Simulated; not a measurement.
# PPbAu, r2SCAN: a self-consistent calculation at fixed positions

Program: an electronic-structure code (development build), plane waves with its own PAW datasets. The cell is a known structure type with other elements put in, then strained and with its atoms displaced. It was generated, and needn't be a real material.

## Input

Lengths are in Å, energies in eV and positions fractional. Keys for the starting density, mixing and convergence are left out.

```yaml
crystal:
  lattice:
    - [0.049431, 3.169317, 3.138188]
    - [3.124199, 0.052823, 3.134796]
    - [3.139708, 3.181435, 0.037314]
  atoms:
    - { symbol: P, position: [0.45682, 0.550253, 0.496948] }
    - { symbol: Pb, position: [0.990895, 0.997604, 0.00947] }
    - { symbol: Au, position: [0.233423, 0.265892, 0.249123] }
kpoints:
  mp_grid: { grid: [5, 5, 5], shift: [0.5, 0.0, 0.0] }
magnetization:
  spin_polarized: false
scf:
  occupations: { method: methfessel_paxton, width: 0.1042 }
  lower_state_search: "off"
hamiltonian:
  pseudopotentials: { kind: paw }
  xc: r2scan
basis:
  ecutwfc: 500
```

## Result

- Free energy: -25842.2450 eV per cell, -8614.0817 eV per atom (its zero depends on the PAW datasets)
- Energy extrapolated to zero smearing: -25842.2448 eV per cell
- Valence electrons: 38
- k-points at the start of the run: 63
- Spin: not polarised

Electrons near each atom are the smooth valence density's integral over a sphere (radii in Å: P 1.39, Pb 1.40, Au 1.40). The spheres may overlap, only waves up to 11 Å⁻¹ are summed, and the values aren't ionic charges.

| Atom | Electrons |
|---|---|
| P 1 | 4.41 |
| Pb 2 | 12.20 |
| Au 3 | 18.12 |

Long-wave Fourier components of the smooth valence density, as its integral over the cell times exp(-iG·r), in electrons:

| h k l | d, Å | Re | Im |
|---|---|---|---|
| 1 1 1 | 3.662 | 6.31 | 13.8 |
| 0 0 1 | 3.604 | 6.44 | -14.0 |
| 1 0 0 | 3.585 | 7.84 | -13.5 |
| 0 1 0 | 3.580 | 5.11 | -12.5 |
| 1 0 1 | 3.148 | -2.41 | -0.78 |
| 1 1 0 | 3.118 | -2.43 | 0.42 |
| 0 1 1 | 3.107 | -2.45 | 0.23 |
| 1 1 2 | 2.235 | 14.1 | -0.11 |
| 2 1 1 | 2.229 | 14.0 | 1.45 |
| 1 2 1 | 2.212 | 13.8 | -0.80 |
| 0 1 -1 | 2.201 | 13.7 | -0.68 |
| 1 0 -1 | 2.189 | 13.6 | 1.51 |
| 1 -1 0 | 2.189 | 13.4 | 2.16 |
| 2 1 2 | 1.914 | 4.55 | -6.42 |

This state isn't known to be the ground state.
